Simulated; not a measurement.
# Sr2Fe2O6, r2SCAN +U: a self-consistent calculation at fixed positions

Program: an electronic-structure code (development build), plane waves with its own PAW datasets. The cell is a known structure type with other elements put in, at an estimated volume. It was generated, and needn't be a real material.

## Input

Lengths are in Å, energies in eV and positions fractional. Keys for the starting density, mixing and convergence are left out.

```yaml
crystal:
  lattice:
    - [3.76771064, 3.76771064, 0.0]
    - [3.76771064, -3.76771064, 0.0]
    - [0.0, 0.0, 3.76771064]
  atoms:
    - { symbol: Sr, position: [0.0, 0.0, 0.0], spin: 0.0 }
    - { symbol: Sr, position: [0.5, 0.5, 0.0], spin: 0.0 }
    - { symbol: Fe, position: [0.0, 0.5, 0.5], spin: 4.0 }
    - { symbol: Fe, position: [0.5, 0.0, 0.5], spin: 4.0 }
    - { symbol: O, position: [0.25, 0.25, 0.5], spin: 0.0 }
    - { symbol: O, position: [0.75, 0.75, 0.5], spin: 0.0 }
    - { symbol: O, position: [0.25, 0.75, 0.5], spin: 0.0 }
    - { symbol: O, position: [0.75, 0.25, 0.5], spin: 0.0 }
    - { symbol: O, position: [0.0, 0.5, 0.0], spin: 0.0 }
    - { symbol: O, position: [0.5, 0.0, 0.0], spin: 0.0 }
kpoints:
  mp_grid: { grid: [4, 4, 5], shift: [0.0, 0.0, 0.0] }
magnetization:
  spin_polarized: true
  magnetic_field: -24.37
scf:
  occupations: { method: cold, width: 0.1973 }
hamiltonian:
  pseudopotentials: { kind: paw }
  xc: r2scan
  hubbard:
    projectors: all-electron-ortho-atomic
    sites: [{ species: Fe, l: d, u_eff: 4.26 }]
basis:
  ecutwfc: 500
```

## Result

- Free energy: -19495.7083 eV per cell, -1949.5708 eV per atom (its zero depends on the PAW datasets)
- Energy extrapolated to zero smearing: -19495.7092 eV per cell
- Valence electrons: 88
- k-points at the start of the run: 18
- Spin: collinear
- Total spin moment of the cell: about -8.0 μB

Electrons near each atom are the smooth valence density's integral over a sphere (radii in Å: Sr 1.40, Fe 1.40, O 0.95). The spheres may overlap, only waves up to 11 Å⁻¹ are summed, and the values aren't ionic charges. The spin moments are the program's own, from other spheres that don't overlap.

| Atom | Electrons | Spin moment, μB |
|---|---|---|
| Sr 1 | 8.12 | -0.01 |
| Sr 2 | 8.12 | -0.01 |
| Fe 3 | 16.91 | -3.56 |
| Fe 4 | 16.91 | -3.56 |
| O 5 | 5.78 | -0.01 |
| O 6 | 5.78 | -0.01 |
| O 7 | 5.78 | -0.01 |
| O 8 | 5.78 | -0.01 |
| O 9 | 5.79 | -0.03 |
| O 10 | 5.79 | -0.03 |

Long-wave Fourier components of the smooth valence density, as its integral over the cell times exp(-iG·r), in electrons:

| h k l | d, Å | Re | Im |
|---|---|---|---|
| 0 0 1 | 3.768 | -23.0 | 0.00 |
| 1 1 0 | 3.768 | -23.0 | 0.00 |
| 1 -1 0 | 3.768 | -23.0 | 0.00 |
| 0 2 0 | 2.664 | 20.3 | 0.00 |
| 1 1 1 | 2.664 | 20.2 | 0.00 |
| 1 1 -1 | 2.664 | 20.2 | 0.00 |
| 1 -1 1 | 2.664 | 20.2 | 0.00 |
| 1 -1 -1 | 2.664 | 20.2 | 0.00 |
| 2 0 0 | 2.664 | 20.3 | 0.00 |
| 0 2 1 | 2.175 | 8.18 | 0.00 |
| 0 2 -1 | 2.175 | 8.18 | 0.00 |
| 2 0 1 | 2.175 | 8.18 | 0.00 |
| 2 0 -1 | 2.175 | 8.18 | 0.00 |
| 0 0 2 | 1.884 | 36.3 | 0.00 |

This state isn't known to be the ground state.
